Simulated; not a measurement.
# K2MoCl6, PBE: a self-consistent calculation at fixed positions

Program: an electronic-structure code (development build), plane waves with its own PAW datasets. The cell is a slab in vacuum. It was generated, and needn't be a real material.

## Input

Lengths are in Å, energies in eV and positions fractional. Keys for the starting density, mixing and convergence are left out.

```yaml
crystal:
  lattice:
    - [6.890055, 0.0, 0.0]
    - [3.528008, -5.934245, 0.0]
    - [0.0, 0.0, 18.378925]
  atoms:
    - { symbol: K, position: [0.51197, 0.452676, 0.235854] }
    - { symbol: K, position: [0.85834, 0.82812, 0.094648] }
    - { symbol: Mo, position: [0.199376, 0.13054, 0.164006] }
    - { symbol: Cl, position: [0.477869, 0.981312, 0.22046] }
    - { symbol: Cl, position: [0.01178, 0.061487, 0.223764] }
    - { symbol: Cl, position: [0.898399, 0.279971, 0.07376] }
    - { symbol: Cl, position: [0.315505, 0.337541, 0.08397] }
    - { symbol: Cl, position: [0.040175, 0.460126, 0.229442] }
    - { symbol: Cl, position: [0.279542, 0.839423, 0.0821] }
kpoints:
  mp_grid: { grid: [3, 3, 1], shift: [0.5, 0.0, 0.0] }
magnetization:
  spin_polarized: false
scf:
  occupations: { method: gaussian, width: 0.1265 }
  lower_state_search: "off"
hamiltonian:
  pseudopotentials: { kind: paw }
  xc: pbe
basis:
  ecutwfc: 420
```

## Result

- Free energy: -14515.7878 eV per cell, -1612.8653 eV per atom (its zero depends on the PAW datasets)
- Energy extrapolated to zero smearing: -14515.7264 eV per cell
- Valence electrons: 74
- k-points at the start of the run: 5
- Spin: not polarised

Electrons near each atom are the smooth valence density's integral over a sphere (radii in Å: K 1.40, Mo 1.40, Cl 1.28). The spheres may overlap, only waves up to 11 Å⁻¹ are summed, and the values aren't ionic charges.

| Atom | Electrons |
|---|---|
| K 1 | 7.79 |
| K 2 | 7.81 |
| Mo 3 | 13.87 |
| Cl 4 | 6.68 |
| Cl 5 | 6.73 |
| Cl 6 | 6.26 |
| Cl 7 | 6.23 |
| Cl 8 | 6.32 |
| Cl 9 | 6.28 |

Long-wave Fourier components of the smooth valence density, as its integral over the cell times exp(-iG·r), in electrons:

| h k l | d, Å | Re | Im |
|---|---|---|---|
| 0 0 1 | 18.379 | 36.7 | -55.7 |
| 0 0 2 | 9.190 | -19.0 | -43.3 |
| 0 0 3 | 6.126 | -22.4 | -2.87 |
| 1 1 0 | 5.995 | -4.15 | -10.5 |
| 0 1 0 | 5.934 | 8.75 | -13.2 |
| 1 0 0 | 5.923 | 8.17 | -15.3 |
| 1 1 1 | 5.699 | -11.4 | -0.32 |
| 1 1 -1 | 5.699 | 6.91 | -8.24 |
| 0 1 1 | 5.647 | -4.85 | -11.4 |
| 0 1 -1 | 5.647 | 17.7 | 1.61 |
| 1 0 1 | 5.637 | -5.49 | -12.4 |
| 1 0 -1 | 5.637 | 19.0 | -3.18 |
| 1 1 2 | 5.021 | -4.20 | 11.1 |
| 1 1 -2 | 5.021 | 9.32 | 1.31 |

This state isn't known to be the ground state.
